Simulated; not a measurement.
# Ca2H2Br2, r2SCAN: a self-consistent calculation at fixed positions

Program: an electronic-structure code (development build), plane waves with its own PAW datasets. The cell is strained, with displaced atoms. It was generated, and needn't be a real material.

## Input

Lengths are in Å, energies in eV and positions fractional. Keys for the starting density, mixing and convergence are left out.

```yaml
crystal:
  lattice:
    - [3.971479, -0.097642, 0.117025]
    - [-0.097642, 3.897337, 0.10123]
    - [0.239965, 0.207577, 7.820522]
  atoms:
    - { symbol: Ca, position: [0.987284, 0.50032, 0.125894] }
    - { symbol: Ca, position: [0.555913, 0.992957, 0.861208] }
    - { symbol: H, position: [0.057028, 0.026258, 0.97422] }
    - { symbol: H, position: [0.486567, 0.516793, 0.016035] }
    - { symbol: Br, position: [0.031184, 0.532952, 0.67854] }
    - { symbol: Br, position: [0.468114, 0.001533, 0.334235] }
kpoints:
  mp_grid: { grid: [5, 5, 3], shift: [0.5, 0.0, 0.5] }
magnetization:
  spin_polarized: false
scf:
  occupations: { method: fermi_dirac }
  lower_state_search: "off"
hamiltonian:
  pseudopotentials: { kind: paw }
  xc: r2scan
basis:
  ecutwfc: 500
```

## Result

- Free energy: -9269.4886 eV per cell, -1544.9148 eV per atom (its zero depends on the PAW datasets)
- Energy extrapolated to zero smearing: -9269.4886 eV per cell
- Valence electrons: 36
- k-points at the start of the run: 38
- Spin: not polarised

Electrons near each atom are the smooth valence density's integral over a sphere (radii in Å: Ca 1.40, H 0.66, Br 1.40). The spheres may overlap, only waves up to 11 Å⁻¹ are summed, and the values aren't ionic charges.

| Atom | Electrons |
|---|---|
| Ca 1 | 8.41 |
| Ca 2 | 8.44 |
| H 3 | 0.71 |
| H 4 | 0.72 |
| Br 5 | 6.12 |
| Br 6 | 6.09 |

Long-wave Fourier components of the smooth valence density, as its integral over the cell times exp(-iG·r), in electrons:

| h k l | d, Å | Re | Im |
|---|---|---|---|
| 0 0 1 | 7.801 | 8.03 | 0.76 |
| 1 0 0 | 3.962 | 0.33 | 0.79 |
| 0 0 2 | 3.901 | -4.09 | 0.43 |
| 0 1 0 | 3.889 | 0.08 | 1.09 |
| 1 0 1 | 3.625 | -0.46 | -0.03 |
| 0 1 1 | 3.559 | -1.63 | 2.74 |
| 1 0 -1 | 3.447 | 2.04 | 4.24 |
| 0 1 -1 | 3.407 | 0.21 | -3.15 |
| 1 0 2 | 2.870 | -0.88 | -14.4 |
| 1 -1 0 | 2.851 | -13.8 | 1.05 |
| 0 1 2 | 2.833 | -0.33 | 14.8 |
| 1 1 0 | 2.706 | -12.9 | 1.20 |
| 1 0 -2 | 2.697 | 1.62 | 13.0 |
| 0 1 -2 | 2.682 | -0.80 | -14.5 |

This state isn't known to be the ground state.
